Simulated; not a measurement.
# Sb4Mg4Te4, a composed functional: a self-consistent calculation at fixed positions

Program: an electronic-structure code (development build), plane waves with its own PAW datasets. The cell is a known structure type with other elements put in, then strained and with its atoms displaced. It was generated, and needn't be a real material.

## Input

Lengths are in Å, energies in eV and positions fractional. Keys for the starting density, mixing and convergence are left out.

```yaml
crystal:
  lattice:
    - [5.865833, -0.000803, 0.000959]
    - [-0.001984, 14.483942, 0.006722]
    - [0.000669, 0.001897, 4.08215]
  atoms:
    - { symbol: Sb, position: [0.032107, 0.309906, 0.949808] }
    - { symbol: Sb, position: [0.977993, 0.701566, 0.995175] }
    - { symbol: Sb, position: [0.487809, 0.173722, 0.512557] }
    - { symbol: Sb, position: [0.491104, 0.824325, 0.466135] }
    - { symbol: Mg, position: [0.273527, 0.42906, 0.991164] }
    - { symbol: Mg, position: [0.733823, 0.566888, 0.996211] }
    - { symbol: Mg, position: [0.766744, 0.054461, 0.481314] }
    - { symbol: Mg, position: [0.197057, 0.941646, 0.488561] }
    - { symbol: Te, position: [0.267693, 0.163367, 0.968169] }
    - { symbol: Te, position: [0.765425, 0.843768, 0.944551] }
    - { symbol: Te, position: [0.750596, 0.347172, 0.533774] }
    - { symbol: Te, position: [0.259566, 0.66088, 0.4627] }
kpoints:
  mp_grid: { grid: [3, 2, 5], shift: [0.5, 0.5, 0.5] }
magnetization:
  spin_polarized: false
scf:
  occupations: { method: fermi_dirac }
  lower_state_search: "off"
hamiltonian:
  pseudopotentials: { kind: paw }
  xc: { exchange: rpbe, correlation: pbe }
basis:
  ecutwfc: 420
```

## Result

- Free energy: -61618.6365 eV per cell, -5134.8864 eV per atom (its zero depends on the PAW datasets)
- Energy extrapolated to zero smearing: -61618.5066 eV per cell
- Valence electrons: 164
- k-points at the start of the run: 15
- Spin: not polarised

Electrons near each atom are the smooth valence density's integral over a sphere (radii in Å: Sb 1.40, Mg 1.40, Te 1.40). The spheres may overlap, only waves up to 11 Å⁻¹ are summed, and the values aren't ionic charges.

| Atom | Electrons |
|---|---|
| Sb 1 | 13.63 |
| Sb 2 | 13.56 |
| Sb 3 | 13.71 |
| Sb 4 | 13.44 |
| Mg 5 | 9.08 |
| Mg 6 | 8.89 |
| Mg 7 | 8.98 |
| Mg 8 | 8.95 |
| Te 9 | 14.62 |
| Te 10 | 14.43 |
| Te 11 | 14.24 |
| Te 12 | 14.21 |

Long-wave Fourier components of the smooth valence density, as its integral over the cell times exp(-iG·r), in electrons:

| h k l | d, Å | Re | Im |
|---|---|---|---|
| 0 1 0 | 14.484 | 3.66 | 0.48 |
| 0 2 0 | 7.242 | -34.0 | 3.09 |
| 1 0 0 | 5.866 | 0.33 | -1.96 |
| 1 -1 0 | 5.437 | -7.99 | -2.94 |
| 1 1 0 | 5.436 | -19.3 | 2.74 |
| 0 3 0 | 4.828 | 0.22 | -2.69 |
| 1 -2 0 | 4.559 | 17.4 | -1.05 |
| 1 2 0 | 4.558 | -22.0 | 9.67 |
| 0 0 1 | 4.082 | -0.69 | 7.48 |
| 0 1 1 | 3.930 | -13.0 | -0.95 |
| 0 1 -1 | 3.928 | -30.1 | 0.17 |
| 1 -3 0 | 3.728 | 38.3 | 0.08 |
| 1 3 0 | 3.727 | 41.0 | 1.14 |
| 0 4 0 | 3.621 | -31.5 | 1.96 |

This state isn't known to be the ground state.
